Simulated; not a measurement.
# O6Ba2Mn2, a composed functional: a self-consistent calculation at fixed positions

Program: an electronic-structure code (development build), plane waves with its own PAW datasets. The cell matches entry 4002228 of the Crystallography Open Database, at 0.973 times its volume per atom.

## Input

Lengths are in Å, energies in eV and positions fractional. Keys for the starting density, mixing and convergence are left out.

```yaml
crystal:
  lattice:
    - [5.64786744, 0.0, 0.0]
    - [-2.82393372, 4.89120126, 0.0]
    - [0.0, 0.0, 4.77151693]
  atoms:
    - { symbol: O, position: [0.1495, 0.299, 0.25] }
    - { symbol: O, position: [0.8505, 0.1495, 0.75] }
    - { symbol: O, position: [0.701, 0.8505, 0.25] }
    - { symbol: O, position: [0.8505, 0.701, 0.75] }
    - { symbol: O, position: [0.1495, 0.8505, 0.25] }
    - { symbol: O, position: [0.299, 0.1495, 0.75] }
    - { symbol: Ba, position: [0.3333, 0.6667, 0.75] }
    - { symbol: Ba, position: [0.6666, 0.3333, 0.25] }
    - { symbol: Mn, position: [0.0, 0.0, 0.0] }
    - { symbol: Mn, position: [0.0, 0.0, 0.5] }
kpoints:
  mp_grid: { grid: [4, 4, 4], shift: [0.0, 0.0, 0.0] }
magnetization:
  spin_polarized: false
scf:
  occupations: { method: fermi_dirac }
  lower_state_search: "off"
hamiltonian:
  pseudopotentials: { kind: paw }
  xc: { exchange: { rpw86: 0.48, slater: 0.52 }, correlation: lyp }
basis:
  ecutwfc: 420
```

## Result

- Free energy: -22804.6856 eV per cell, -2280.4686 eV per atom (its zero depends on the PAW datasets)
- Energy extrapolated to zero smearing: -22804.5604 eV per cell
- Valence electrons: 86
- k-points at the start of the run: 21
- Spin: not polarised

Electrons near each atom are the smooth valence density's integral over a sphere (radii in Å: O 0.95, Ba 1.40, Mn 1.40). The spheres may overlap, only waves up to 11 Å⁻¹ are summed, and the values aren't ionic charges.

| Atom | Electrons |
|---|---|
| O 1 | 5.67 |
| O 2 | 5.67 |
| O 3 | 5.67 |
| O 4 | 5.67 |
| O 5 | 5.67 |
| O 6 | 5.67 |
| Ba 7 | 7.34 |
| Ba 8 | 7.34 |
| Mn 9 | 16.40 |
| Mn 10 | 16.40 |

Long-wave Fourier components of the smooth valence density, as its integral over the cell times exp(-iG·r), in electrons:

| h k l | d, Å | Re | Im |
|---|---|---|---|
| 0 1 0 | 4.891 | 28.5 | 0.00 |
| 1 0 0 | 4.891 | 28.5 | 0.00 |
| 1 -1 0 | 4.891 | 28.5 | 0.00 |
| 0 1 1 | 3.416 | -0.93 | 0.00 |
| 0 1 -1 | 3.416 | 0.93 | 0.00 |
| 1 0 1 | 3.416 | 0.93 | 0.00 |
| 1 0 -1 | 3.416 | -0.93 | 0.00 |
| 1 -1 1 | 3.416 | -0.93 | 0.00 |
| 1 -1 -1 | 3.416 | 0.93 | 0.00 |
| 1 1 0 | 2.824 | 18.1 | 0.00 |
| 1 -2 0 | 2.824 | 18.1 | 0.00 |
| 2 -1 0 | 2.824 | 18.1 | 0.00 |
| 0 2 0 | 2.446 | 4.82 | 0.00 |
| 2 0 0 | 2.446 | 4.83 | 0.00 |

This state isn't known to be the ground state.
